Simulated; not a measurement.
# Cs4P6Ge, PBE: a self-consistent calculation at fixed positions

Program: an electronic-structure code (development build), plane waves with its own PAW datasets. The cell is a crystal's, with a point defect. It was generated, and needn't be a real material.

## Input

Lengths are in Å, energies in eV and positions fractional. Keys for the starting density, mixing and convergence are left out.

```yaml
crystal:
  lattice:
    - [-5.116085, -0.016441, 4.848543]
    - [5.102062, 0.003984, 4.833727]
    - [0.008349, 7.669208, 4.831237]
  atoms:
    - { symbol: Cs, position: [0.75391, 0.255306, 0.493375] }
    - { symbol: Cs, position: [0.249886, 0.750725, 0.5003] }
    - { symbol: P, position: [0.122692, 0.123276, 0.139232] }
    - { symbol: P, position: [0.272014, 0.270872, 0.854756] }
    - { symbol: P, position: [0.862692, 0.877784, 0.858822] }
    - { symbol: P, position: [0.729003, 0.738586, 0.139676] }
    - { symbol: P, position: [0.858778, 0.857627, 0.284066] }
    - { symbol: P, position: [0.147125, 0.135582, 0.720393] }
    - { symbol: Cs, position: [0.711309, 0.288535, 0.999208] }
    - { symbol: Cs, position: [0.284923, 0.709293, 0.002408] }
    - { symbol: Ge, position: [0.758416, 0.769643, 0.52285] }
kpoints:
  mp_grid: { grid: [3, 3, 3], shift: [0.0, 0.0, 0.5] }
magnetization:
  spin_polarized: true
scf:
  occupations: { method: fermi_dirac }
hamiltonian:
  pseudopotentials: { kind: paw }
  xc: pbe
total_charge: -1
basis:
  ecutwfc: 420
```

## Result

- Free energy: -31507.7366 eV per cell, -2864.3397 eV per atom (its zero depends on the PAW datasets)
- Energy extrapolated to zero smearing: -31507.6779 eV per cell
- Valence electrons: 81
- k-points at the start of the run: 14
- Spin: collinear, with every site's spin moment under 0.01 μB

Electrons near each atom are the smooth valence density's integral over a sphere (radii in Å: Cs 1.40, P 1.39, Ge 1.40). The spheres may overlap, only waves up to 11 Å⁻¹ are summed, and the values aren't ionic charges.

| Atom | Electrons |
|---|---|
| Cs 1 | 6.72 |
| Cs 2 | 6.71 |
| P 3 | 4.70 |
| P 4 | 4.68 |
| P 5 | 4.66 |
| P 6 | 4.71 |
| P 7 | 5.49 |
| P 8 | 4.62 |
| Cs 9 | 6.72 |
| Cs 10 | 6.71 |
| Ge 11 | 13.49 |

Long-wave Fourier components of the smooth valence density, as its integral over the cell times exp(-iG·r), in electrons:

| h k l | d, Å | Re | Im |
|---|---|---|---|
| 0 0 1 | 7.675 | -3.84 | 1.82 |
| 1 0 0 | 6.409 | 7.22 | 13.0 |
| 1 0 1 | 6.387 | 4.22 | -12.8 |
| 0 1 1 | 6.385 | 3.51 | -12.5 |
| 0 1 0 | 6.380 | 8.28 | 12.9 |
| 1 -1 0 | 5.109 | 11.4 | 0.98 |
| 1 1 1 | 4.841 | 6.99 | -3.74 |
| 1 -1 -1 | 4.261 | -4.01 | -2.42 |
| 1 -1 1 | 4.245 | -3.90 | 1.53 |
| 1 0 -1 | 4.148 | -5.92 | -11.0 |
| 0 1 2 | 4.136 | -1.61 | 10.5 |
| 0 1 -1 | 4.133 | -6.18 | -11.4 |
| 1 0 2 | 4.130 | -3.16 | 10.9 |
| 1 1 0 | 4.099 | 0.86 | 1.80 |

This state isn't known to be the ground state.
